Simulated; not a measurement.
# F6KRb2Al, a composed functional: a self-consistent calculation at fixed positions

Program: an electronic-structure code (development build), plane waves with its own PAW datasets. The cell is a known structure type with other elements put in, at an estimated volume. It was generated, and needn't be a real material.

## Input

Lengths are in Å, energies in eV and positions fractional. Keys for the starting density, mixing and convergence are left out.

```yaml
crystal:
  lattice:
    - [0.0, 4.585881, 4.585881]
    - [4.585881, 0.0, 4.585881]
    - [4.585881, 4.585881, 0.0]
  atoms:
    - { symbol: F, position: [0.765, 0.235, 0.235] }
    - { symbol: F, position: [0.235, 0.765, 0.235] }
    - { symbol: F, position: [0.235, 0.765, 0.765] }
    - { symbol: F, position: [0.765, 0.235, 0.765] }
    - { symbol: F, position: [0.235, 0.235, 0.765] }
    - { symbol: F, position: [0.765, 0.765, 0.235] }
    - { symbol: K, position: [0.5, 0.5, 0.5] }
    - { symbol: Rb, position: [0.25, 0.25, 0.25] }
    - { symbol: Rb, position: [0.75, 0.75, 0.75] }
    - { symbol: Al, position: [0.0, 0.0, 0.0] }
kpoints:
  mp_grid: { grid: [4, 4, 4], shift: [0.0, 0.0, 0.0] }
magnetization:
  spin_polarized: false
scf:
  occupations: { method: fermi_dirac }
  lower_state_search: "off"
hamiltonian:
  pseudopotentials: { kind: paw }
  xc: { exchange: { slater: 0.19, rpbe: 0.81 }, correlation: pbe }
basis:
  ecutwfc: 420
```

## Result

- Free energy: -13399.5406 eV per cell, -1339.9541 eV per atom (its zero depends on the PAW datasets)
- Energy extrapolated to zero smearing: -13399.5406 eV per cell
- Valence electrons: 72
- k-points at the start of the run: 8
- Spin: not polarised

Electrons near each atom are the smooth valence density's integral over a sphere (radii in Å: F 0.96, K 1.40, Rb 1.40, Al 1.40). The spheres may overlap, only waves up to 11 Å⁻¹ are summed, and the values aren't ionic charges.

| Atom | Electrons |
|---|---|
| F 1 | 6.66 |
| F 2 | 6.66 |
| F 3 | 6.66 |
| F 4 | 6.66 |
| F 5 | 6.66 |
| F 6 | 6.66 |
| K 7 | 7.98 |
| Rb 8 | 7.44 |
| Rb 9 | 7.44 |
| Al 10 | 1.73 |

Long-wave Fourier components of the smooth valence density, as its integral over the cell times exp(-iG·r), in electrons:

| h k l | d, Å | Re | Im |
|---|---|---|---|
| 0 0 1 | 5.295 | -2.03 | 0.00 |
| 0 1 0 | 5.295 | -2.03 | 0.00 |
| 1 0 0 | 5.295 | -2.03 | 0.00 |
| 1 1 1 | 5.295 | -2.03 | 0.00 |
| 0 1 1 | 4.586 | 8.69 | 0.00 |
| 1 0 1 | 4.586 | 8.69 | 0.00 |
| 1 1 0 | 4.586 | 8.69 | 0.00 |
| 0 1 -1 | 3.243 | 3.92 | 0.00 |
| 1 0 -1 | 3.243 | 3.92 | 0.00 |
| 1 1 2 | 3.243 | 3.92 | 0.00 |
| 1 2 1 | 3.243 | 3.92 | 0.00 |
| 1 -1 0 | 3.243 | 3.92 | 0.00 |
| 2 1 1 | 3.243 | 3.92 | 0.00 |
| 0 1 2 | 2.765 | -5.51 | 0.00 |

This state isn't known to be the ground state.
